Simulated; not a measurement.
# Rh4H4O4, PBE: a self-consistent calculation at fixed positions

Program: an electronic-structure code (development build), plane waves with its own PAW datasets. The cell is a known structure type with other elements put in, at an estimated volume. It was generated, and needn't be a real material.

## Input

Lengths are in Å, energies in eV and positions fractional. Keys for the starting density, mixing and convergence are left out.

```yaml
crystal:
  lattice:
    - [4.780073, 0.0, 0.0]
    - [0.0, 3.192114, 0.0]
    - [-2.175544, 0.0, 5.862387]
  atoms:
    - { symbol: Rh, position: [0.764, 0.257, 0.059] }
    - { symbol: Rh, position: [0.736, 0.757, 0.441] }
    - { symbol: Rh, position: [0.236, 0.743, 0.941] }
    - { symbol: Rh, position: [0.264, 0.243, 0.559] }
    - { symbol: H, position: [0.306, 0.139, 0.237] }
    - { symbol: H, position: [0.194, 0.639, 0.263] }
    - { symbol: H, position: [0.694, 0.861, 0.763] }
    - { symbol: H, position: [0.806, 0.361, 0.737] }
    - { symbol: O, position: [0.445, 0.264, 0.211] }
    - { symbol: O, position: [0.055, 0.764, 0.289] }
    - { symbol: O, position: [0.555, 0.736, 0.789] }
    - { symbol: O, position: [0.945, 0.236, 0.711] }
kpoints:
  mp_grid: { grid: [4, 6, 3], shift: [0.5, 0.0, 0.5] }
magnetization:
  spin_polarized: false
scf:
  occupations: { method: fermi_dirac, width: 0.0178 }
  lower_state_search: "off"
hamiltonian:
  pseudopotentials: { kind: paw }
  xc: pbe
basis:
  ecutwfc: 420
```

## Result

- Free energy: -27925.1970 eV per cell, -2327.0998 eV per atom (its zero depends on the PAW datasets)
- Energy extrapolated to zero smearing: -27925.1891 eV per cell
- Valence electrons: 96
- k-points at the start of the run: 24
- Spin: not polarised

Electrons near each atom are the smooth valence density's integral over a sphere (radii in Å: Rh 1.40, H 0.66, O 0.95). The spheres may overlap, only waves up to 11 Å⁻¹ are summed, and the values aren't ionic charges.

| Atom | Electrons |
|---|---|
| Rh 1 | 16.35 |
| Rh 2 | 16.35 |
| Rh 3 | 16.35 |
| Rh 4 | 16.35 |
| H 5 | 1.52 |
| H 6 | 1.52 |
| H 7 | 1.52 |
| H 8 | 1.52 |
| O 9 | 6.01 |
| O 10 | 6.01 |
| O 11 | 6.01 |
| O 12 | 6.01 |

Long-wave Fourier components of the smooth valence density, as its integral over the cell times exp(-iG·r), in electrons:

| h k l | d, Å | Re | Im |
|---|---|---|---|
| 1 0 -1 | 4.368 | -10.2 | 0.00 |
| 1 0 1 | 3.081 | 7.34 | 0.00 |
| 0 0 2 | 2.931 | 13.8 | 0.00 |
| 0 1 1 | 2.804 | -1.88 | 0.00 |
| 0 1 -1 | 2.804 | -1.88 | 0.00 |
| 1 1 0 | 2.600 | 0.68 | 0.00 |
| 1 -1 0 | 2.600 | 0.68 | 0.00 |
| 1 1 -1 | 2.577 | 19.6 | 0.00 |
| 1 -1 -1 | 2.577 | -19.6 | 0.00 |
| 2 0 0 | 2.241 | -21.9 | 0.00 |
| 1 1 1 | 2.217 | 39.6 | 0.00 |
| 1 -1 1 | 2.217 | -39.6 | 0.00 |
| 2 0 -2 | 2.184 | -38.1 | 0.00 |
| 1 1 -2 | 2.175 | 0.23 | 0.00 |

This state isn't known to be the ground state.
